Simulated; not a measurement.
# Ag2Se2K2, r2SCAN: a self-consistent calculation at fixed positions

Program: an electronic-structure code (development build), plane waves with its own PAW datasets. The cell is strained, with displaced atoms. It was generated, and needn't be a real material.

## Input

Lengths are in Å, energies in eV and positions fractional. Keys for the starting density, mixing and convergence are left out.

```yaml
crystal:
  lattice:
    - [4.495269, 0.005699, 0.013279]
    - [0.005699, 4.521997, -0.00343]
    - [0.022298, -0.00576, 7.600026]
  atoms:
    - { symbol: Ag, position: [0.953539, 0.013484, 0.998095] }
    - { symbol: Ag, position: [0.444365, 0.494685, 0.955014] }
    - { symbol: Se, position: [0.041617, 0.510592, 0.256309] }
    - { symbol: Se, position: [0.452034, 0.991138, 0.723557] }
    - { symbol: K, position: [0.974247, 0.478222, 0.69053] }
    - { symbol: K, position: [0.47705, 0.987178, 0.395477] }
kpoints:
  mp_grid: { grid: [4, 4, 3], shift: [0.0, 0.5, 0.0] }
magnetization:
  spin_polarized: false
scf:
  occupations: { method: fermi_dirac }
  lower_state_search: "off"
hamiltonian:
  pseudopotentials: { kind: paw }
  xc: r2scan
basis:
  ecutwfc: 500
```

## Result

- Free energy: -29252.0128 eV per cell, -4875.3355 eV per atom (its zero depends on the PAW datasets)
- Energy extrapolated to zero smearing: -29252.0127 eV per cell
- Valence electrons: 88
- k-points at the start of the run: 24
- Spin: not polarised

Electrons near each atom are the smooth valence density's integral over a sphere (radii in Å: Ag 1.40, Se 1.40, K 1.40). The spheres may overlap, only waves up to 11 Å⁻¹ are summed, and the values aren't ionic charges.

| Atom | Electrons |
|---|---|
| Ag 1 | 17.87 |
| Ag 2 | 17.90 |
| Se 3 | 14.94 |
| Se 4 | 15.10 |
| K 5 | 7.92 |
| K 6 | 7.99 |

Long-wave Fourier components of the smooth valence density, as the integral over the cell of the density times exp(-iG·r), in electrons:

| h k l | d, Å | Re | Im |
|---|---|---|---|
| 0 0 1 | 7.600 | 22.4 | 7.43 |
| 0 1 0 | 4.522 | 0.01 | -0.59 |
| 1 0 0 | 4.495 | 0.40 | -8.20 |
| 0 1 -1 | 3.889 | -5.06 | -13.7 |
| 0 1 1 | 3.884 | -2.30 | 9.79 |
| 1 0 1 | 3.879 | 5.28 | -17.9 |
| 1 0 -1 | 3.859 | 4.58 | 18.9 |
| 0 0 2 | 3.800 | -0.52 | 6.83 |
| 1 1 0 | 3.192 | -6.49 | 4.59 |
| 1 -1 0 | 3.184 | -7.94 | 7.92 |
| 1 1 1 | 2.946 | 37.6 | 11.1 |
| 1 -1 1 | 2.942 | 34.3 | 11.1 |
| 1 1 -1 | 2.940 | 24.5 | 6.79 |
| 1 -1 -1 | 2.931 | 27.4 | 6.84 |

This state isn't known to be the ground state.
